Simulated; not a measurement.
# O8Cs3Nb2, a composed functional: a self-consistent calculation at fixed positions

Program: an electronic-structure code (development build), plane waves with its own PAW datasets. The cell is a known structure type with other elements put in, then strained and with its atoms displaced. It was generated, and needn't be a real material.

## Input

Lengths are in Å, energies in eV and positions fractional. Keys for the starting density, mixing and convergence are left out.

```yaml
crystal:
  lattice:
    - [3.242279, 5.730867, -0.04856]
    - [-3.271852, 5.747941, -0.008881]
    - [-0.036701, -3.865183, 7.616814]
  atoms:
    - { symbol: O, position: [0.22305, 0.324274, 0.288111] }
    - { symbol: O, position: [0.776553, 0.26261, 0.299521] }
    - { symbol: O, position: [0.267176, 0.765967, 0.301856] }
    - { symbol: O, position: [0.222397, 0.76222, 0.680084] }
    - { symbol: O, position: [0.757879, 0.746518, 0.707991] }
    - { symbol: O, position: [0.746317, 0.201607, 0.681723] }
    - { symbol: O, position: [0.284698, 0.330821, 0.949663] }
    - { symbol: O, position: [0.680931, 0.661913, 0.037809] }
    - { symbol: Cs, position: [0.006313, 0.996537, 0.014373] }
    - { symbol: Cs, position: [0.775068, 0.803263, 0.401529] }
    - { symbol: Cs, position: [0.219421, 0.181204, 0.61261] }
    - { symbol: Nb, position: [0.382258, 0.386992, 0.191126] }
    - { symbol: Nb, position: [0.617906, 0.584487, 0.795705] }
kpoints:
  mp_grid: { grid: [4, 3, 3], shift: [0.0, 0.5, 0.5] }
magnetization:
  spin_polarized: false
scf:
  occupations: { method: gaussian, width: 0.1363 }
  lower_state_search: "off"
hamiltonian:
  pseudopotentials: { kind: paw }
  xc: { exchange: pbe, correlation: pbe }
basis:
  ecutwfc: 420
```

## Result

- Free energy: -30655.0464 eV per cell, -2358.0805 eV per atom (its zero depends on the PAW datasets)
- Energy extrapolated to zero smearing: -30654.9229 eV per cell
- Valence electrons: 101
- k-points at the start of the run: 19
- Spin: not polarised

Electrons near each atom are the smooth valence density's integral over a sphere (radii in Å: O 0.95, Cs 1.40, Nb 1.40). The spheres may overlap, only waves up to 11 Å⁻¹ are summed, and the values aren't ionic charges.

| Atom | Electrons |
|---|---|
| O 1 | 5.61 |
| O 2 | 5.40 |
| O 3 | 5.42 |
| O 4 | 5.38 |
| O 5 | 5.41 |
| O 6 | 5.42 |
| O 7 | 5.65 |
| O 8 | 5.60 |
| Cs 9 | 6.69 |
| Cs 10 | 6.72 |
| Cs 11 | 6.73 |
| Nb 12 | 11.87 |
| Nb 13 | 11.37 |

Long-wave Fourier components of the smooth valence density, as its integral over the cell times exp(-iG·r), in electrons:

| h k l | d, Å | Re | Im |
|---|---|---|---|
| 0 0 1 | 7.597 | 2.66 | 0.04 |
| 1 1 -1 | 5.579 | -13.7 | -0.24 |
| 0 1 0 | 5.517 | -11.5 | -0.45 |
| 1 0 0 | 5.466 | -7.57 | -0.54 |
| 1 1 0 | 5.105 | 3.35 | 0.26 |
| 1 0 -1 | 5.095 | 8.66 | -0.85 |
| 0 1 -1 | 5.071 | 3.27 | -4.54 |
| 1 1 -2 | 4.064 | -15.2 | 1.41 |
| 0 1 1 | 4.033 | -19.0 | 1.16 |
| 1 0 1 | 3.982 | -17.0 | -1.67 |
| 0 0 2 | 3.799 | -21.3 | -3.23 |
| 1 0 -2 | 3.576 | 13.4 | -0.05 |
| 1 1 1 | 3.552 | 11.9 | -0.78 |
| 0 1 -2 | 3.545 | 14.8 | 4.40 |

This state isn't known to be the ground state.
